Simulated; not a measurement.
# ZnO3H6, PBEsol: a self-consistent calculation at fixed positions

Program: an electronic-structure code (development build), plane waves with its own PAW datasets. The system is an isolated atom, molecule or cluster in a periodic box.

## Input

Lengths are in Å, energies in eV and positions fractional. Keys for the starting density, mixing and convergence are left out.

```yaml
crystal:
  lattice:
    - [16.082667, 0.0, 0.0]
    - [0.0, 13.8097, 0.0]
    - [0.0, 0.0, 16.086321]
  atoms:
    - { symbol: Zn, position: [0.470890266, 0.493083817, 0.521176565] }
    - { symbol: O, position: [0.583618611, 0.488137233, 0.561323457] }
    - { symbol: H, position: [0.628665726, 0.432452935, 0.554577659] }
    - { symbol: H, position: [0.616543711, 0.545062623, 0.569653294] }
    - { symbol: O, position: [0.394997973, 0.489000732, 0.592174957] }
    - { symbol: H, position: [0.37141125, 0.432517128, 0.621763658] }
    - { symbol: H, position: [0.371334274, 0.533990165, 0.628750083] }
    - { symbol: O, position: [0.453117701, 0.505349298, 0.418656394] }
    - { symbol: H, position: [0.442429353, 0.452129683, 0.371249917] }
    - { symbol: H, position: [0.444551289, 0.567547065, 0.38041422] }
kpoints:
  mp_grid: { grid: [1, 1, 1], shift: [0.0, 0.0, 0.0] }
magnetization:
  spin_polarized: false
scf:
  occupations: { method: fermi_dirac, width: 0.0163 }
  lower_state_search: "off"
hamiltonian:
  pseudopotentials: { kind: paw }
  xc: pbesol
basis:
  ecutwfc: 420
```

## Result

- Free energy: -5051.8065 eV per cell, -505.1807 eV per atom (its zero depends on the PAW datasets)
- Energy extrapolated to zero smearing: -5051.8065 eV per cell
- Valence electrons: 36
- k-points at the start of the run: 1
- Spin: not polarised

Electrons near each atom are the smooth valence density's integral over a sphere (radii in Å: Zn 1.40, O 0.95, H 0.66). The spheres may overlap, only waves up to 11 Å⁻¹ are summed, and the values aren't ionic charges.

| Atom | Electrons |
|---|---|
| Zn 1 | 12.95 |
| O 2 | 5.94 |
| H 3 | 0.82 |
| H 4 | 1.06 |
| O 5 | 6.14 |
| H 6 | 0.98 |
| H 7 | 1.12 |
| O 8 | 5.95 |
| H 9 | 0.80 |
| H 10 | 0.81 |

Long-wave Fourier components of the smooth valence density, as its integral over the cell times exp(-iG·r), in electrons:

| h k l | d, Å | Re | Im |
|---|---|---|---|
| 0 0 1 | 16.086 | -31.9 | 4.81 |
| 1 0 0 | 16.083 | -31.7 | -5.25 |
| 0 1 0 | 13.810 | -34.8 | -1.37 |
| 1 0 1 | 11.373 | 28.5 | 0.72 |
| 1 0 -1 | 11.373 | 28.0 | 7.50 |
| 0 1 1 | 10.478 | 31.6 | -3.43 |
| 0 1 -1 | 10.478 | 30.1 | 5.92 |
| 1 1 0 | 10.477 | 30.6 | 6.19 |
| 1 -1 0 | 10.477 | 30.7 | 3.98 |
| 1 1 1 | 8.779 | -28.3 | -1.86 |
| 1 1 -1 | 8.779 | -26.5 | -8.17 |
| 1 -1 1 | 8.779 | -27.1 | 0.49 |
| 1 -1 -1 | 8.779 | -27.7 | -6.48 |
| 0 0 2 | 8.043 | 21.6 | -8.43 |

This state isn't known to be the ground state.
